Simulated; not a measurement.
# P2S7NbCs, LDA with spin-orbit coupling: a self-consistent calculation at fixed positions

Program: an electronic-structure code (development build), plane waves with its own PAW datasets. The cell is a known structure type with other elements put in, then strained and with its atoms displaced. It was generated, and needn't be a real material.

## Input

Lengths are in Å, energies in eV and positions fractional. Keys for the starting density, mixing and convergence are left out.

```yaml
crystal:
  lattice:
    - [4.250071, 4.72013, -0.135506]
    - [4.348348, -4.808942, -0.012985]
    - [1.07092, 0.075866, -6.607218]
  atoms:
    - { symbol: P, position: [0.92855, 0.613414, 0.581192] }
    - { symbol: P, position: [0.354571, 0.028117, 0.425417] }
    - { symbol: S, position: [0.681647, 0.658789, 0.757913] }
    - { symbol: S, position: [0.358994, 0.334697, 0.201561] }
    - { symbol: S, position: [0.867739, 0.538937, 0.329669] }
    - { symbol: S, position: [0.469521, 0.152825, 0.644767] }
    - { symbol: S, position: [0.171564, 0.575615, 0.73357] }
    - { symbol: S, position: [0.449556, 0.813802, 0.28323] }
    - { symbol: S, position: [0.010005, 0.01454, 0.464894] }
    - { symbol: Nb, position: [0.506559, 0.502889, 0.49945] }
    - { symbol: Cs, position: [0.905484, 0.096869, 0.990463] }
kpoints:
  mp_grid: { grid: [3, 3, 3], shift: [0.5, 0.5, 0.5] }
magnetization:
  noncollinear: true
  spin_orbit: true
scf:
  occupations: { method: gaussian, width: 0.1075 }
hamiltonian:
  pseudopotentials: { kind: paw_fr }
  xc: lda
basis:
  ecutwfc: 420
```

## Result

- Free energy: -17495.1799 eV per cell, -1590.4709 eV per atom (its zero depends on the PAW datasets)
- Energy extrapolated to zero smearing: -17495.1520 eV per cell
- Valence electrons: 74
- k-points at the start of the run: 14
- Spin: spinor wavefunctions, with every site's spin moment under 0.01 μB

Electrons near each atom are the smooth valence density's integral over a sphere (radii in Å: P 1.39, S 1.32, Nb 1.40, Cs 1.40). The spheres may overlap, only waves up to 11 Å⁻¹ are summed, and the values aren't ionic charges.

| Atom | Electrons |
|---|---|
| P 1 | 5.91 |
| P 2 | 5.65 |
| S 3 | 5.64 |
| S 4 | 5.19 |
| S 5 | 5.67 |
| S 6 | 5.63 |
| S 7 | 5.48 |
| S 8 | 5.69 |
| S 9 | 5.28 |
| Nb 10 | 11.56 |
| Cs 11 | 6.67 |

Long-wave Fourier components of the smooth valence density, as its integral over the cell times exp(-iG·r), in electrons:

| h k l | d, Å | Re | Im |
|---|---|---|---|
| 0 0 1 | 6.586 | -21.4 | -0.79 |
| 0 1 0 | 6.405 | -9.23 | 1.51 |
| 1 0 0 | 6.250 | -8.30 | -0.07 |
| 1 0 1 | 4.912 | 7.00 | 5.64 |
| 0 1 1 | 4.885 | 6.45 | -8.12 |
| 1 -1 0 | 4.763 | 11.8 | -3.99 |
| 0 1 -1 | 4.346 | 11.2 | -1.19 |
| 1 1 0 | 4.231 | 3.05 | -1.36 |
| 1 0 -1 | 4.231 | 12.4 | 0.05 |
| 1 -1 1 | 3.909 | -4.46 | 10.2 |
| 1 1 1 | 3.887 | -6.87 | 1.78 |
| 1 -1 -1 | 3.812 | -5.11 | 11.5 |
| 1 1 -1 | 3.303 | 3.12 | 2.94 |
| 0 0 2 | 3.293 | 2.31 | 0.45 |

This state isn't known to be the ground state.
